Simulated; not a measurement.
# C3OCl4, PBE: a self-consistent calculation at fixed positions

Program: an electronic-structure code (development build), plane waves with its own PAW datasets. The system is an isolated atom, molecule or cluster in a periodic box.

## Input

Lengths are in Å, energies in eV and positions fractional. Keys for the starting density, mixing and convergence are left out.

```yaml
crystal:
  lattice:
    - [12.459393, 0.0, 0.0]
    - [0.0, 13.120251, 0.0]
    - [0.0, 0.0, 13.822831]
  atoms:
    - { symbol: C, position: [0.513603454, 0.440160277, 0.572269815] }
    - { symbol: O, position: [0.557369585, 0.422760789, 0.654439022] }
    - { symbol: C, position: [0.467692167, 0.461117551, 0.487378336] }
    - { symbol: C, position: [0.518985566, 0.534770156, 0.420881006] }
    - { symbol: Cl, position: [0.383375884, 0.364065514, 0.44348307] }
    - { symbol: Cl, position: [0.418504031, 0.59124357, 0.347948853] }
    - { symbol: Cl, position: [0.616624116, 0.474169574, 0.345560978] }
    - { symbol: Cl, position: [0.582546573, 0.635934486, 0.485986902] }
kpoints:
  mp_grid: { grid: [1, 1, 1], shift: [0.0, 0.0, 0.0] }
magnetization:
  spin_polarized: false
scf:
  occupations: { method: fermi_dirac }
  lower_state_search: "off"
hamiltonian:
  pseudopotentials: { kind: paw }
  xc: pbe
basis:
  ecutwfc: 420
```

## Result

- Free energy: -5635.9337 eV per cell, -704.4917 eV per atom (its zero depends on the PAW datasets)
- Energy extrapolated to zero smearing: -5635.9336 eV per cell
- Valence electrons: 46
- k-points at the start of the run: 1
- Spin: not polarised

Electrons near each atom are the smooth valence density's integral over a sphere (radii in Å: C 1.06, O 0.95, Cl 1.28). The spheres may overlap, only waves up to 11 Å⁻¹ are summed, and the values aren't ionic charges.

| Atom | Electrons |
|---|---|
| C 1 | 4.67 |
| O 2 | 5.72 |
| C 3 | 4.62 |
| C 4 | 4.32 |
| Cl 5 | 6.31 |
| Cl 6 | 6.34 |
| Cl 7 | 6.32 |
| Cl 8 | 6.32 |

Long-wave Fourier components of the smooth valence density, as its integral over the cell times exp(-iG·r), in electrons:

| h k l | d, Å | Re | Im |
|---|---|---|---|
| 0 0 1 | 13.823 | -34.8 | -9.61 |
| 0 1 0 | 13.120 | -37.5 | -1.69 |
| 1 0 0 | 12.459 | -38.6 | 2.16 |
| 0 1 1 | 9.516 | 31.8 | 9.08 |
| 0 1 -1 | 9.516 | 23.9 | -6.68 |
| 1 0 1 | 9.255 | 27.4 | 5.89 |
| 1 0 -1 | 9.255 | 31.2 | -7.55 |
| 1 1 0 | 9.035 | 29.2 | -1.61 |
| 1 -1 0 | 9.035 | 34.1 | -3.76 |
| 1 1 1 | 7.563 | -23.1 | -4.61 |
| 1 1 -1 | 7.563 | -17.3 | 5.69 |
| 1 -1 1 | 7.563 | -22.4 | -3.89 |
| 1 -1 -1 | 7.563 | -32.0 | 7.66 |
| 0 0 2 | 6.911 | 11.8 | 12.0 |

This state isn't known to be the ground state.
